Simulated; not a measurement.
# Fe2F4SrRh, r2SCAN +U: a self-consistent calculation at fixed positions

Program: an electronic-structure code (development build), plane waves with its own PAW datasets. The cell is a stack of two films. It was generated, and needn't be a real material.

## Input

Lengths are in Å, energies in eV and positions fractional. Keys for the starting density, mixing and convergence are left out.

```yaml
crystal:
  lattice:
    - [4.153944, -0.056894, -0.029535]
    - [-0.047426, 3.416051, 0.055605]
    - [-0.060387, 0.136386, 8.524731]
  atoms:
    - { symbol: Fe, position: [0.530691, 0.663088, 0.532274] }
    - { symbol: Fe, position: [0.018343, 0.163624, 0.236785] }
    - { symbol: F, position: [0.821059, 0.675727, 0.115335] }
    - { symbol: F, position: [0.326646, 0.161397, 0.052934] }
    - { symbol: F, position: [0.220851, 0.662423, 0.354592] }
    - { symbol: F, position: [0.73193, 0.174127, 0.413044] }
    - { symbol: Sr, position: [0.860083, 0.760451, 0.895137] }
    - { symbol: Rh, position: [0.366948, 0.252037, 0.699183] }
kpoints:
  mp_grid: { grid: [4, 5, 2], shift: [0.5, 0.0, 0.5] }
magnetization:
  spin_polarized: true
scf:
  occupations: { method: cold, width: 0.0115 }
hamiltonian:
  pseudopotentials: { kind: paw }
  xc: r2scan
  hubbard:
    projectors: all-electron-ortho-atomic
    sites: [{ species: Fe, l: d, u_eff: 2.05 }]
basis:
  ecutwfc: 500
```

## Result

- Free energy: -22181.1163 eV per cell, -2772.6395 eV per atom (its zero depends on the PAW datasets)
- Energy extrapolated to zero smearing: -22181.1163 eV per cell
- Valence electrons: 87
- k-points at the start of the run: 20
- Spin: collinear
- Total spin moment of the cell: about 1.0 μB

Electrons near each atom are the smooth valence density's integral over a sphere (radii in Å: Fe 1.40, F 0.96, Sr 1.40, Rh 1.40). The spheres may overlap, only waves up to 11 Å⁻¹ are summed, and the values aren't ionic charges. The spin moments are the program's own, from other spheres that don't overlap.

| Atom | Electrons | Spin moment, μB |
|---|---|---|
| Fe 1 | 15.72 | 3.48 |
| Fe 2 | 15.31 | -3.38 |
| F 3 | 6.86 | -0.04 |
| F 4 | 6.72 | -0.03 |
| F 5 | 6.77 | 0.01 |
| F 6 | 6.78 | -0.01 |
| Sr 7 | 8.45 | 0.01 |
| Rh 8 | 16.47 | 0.71 |

Long-wave Fourier components of the smooth valence density, as its integral over the cell times exp(-iG·r), in electrons:

| h k l | d, Å | Re | Im |
|---|---|---|---|
| 0 0 1 | 8.521 | -10.1 | -7.03 |
| 0 0 2 | 4.260 | -3.21 | -7.87 |
| 1 0 0 | 4.152 | -4.66 | -3.89 |
| 1 0 -1 | 3.753 | 13.5 | 23.6 |
| 1 0 1 | 3.713 | 22.1 | -20.3 |
| 0 1 0 | 3.414 | 0.21 | -6.51 |
| 0 1 1 | 3.204 | 5.94 | -7.88 |
| 0 1 -1 | 3.135 | 8.46 | 3.07 |
| 1 0 -2 | 2.994 | -11.5 | 1.54 |
| 1 0 2 | 2.954 | -21.9 | 20.3 |
| 0 0 3 | 2.840 | 0.34 | -1.38 |
| 0 1 2 | 2.707 | -12.6 | 21.8 |
| 1 -1 0 | 2.673 | 20.2 | 2.56 |
| 0 1 -2 | 2.623 | -0.73 | 17.7 |

This state isn't known to be the ground state.
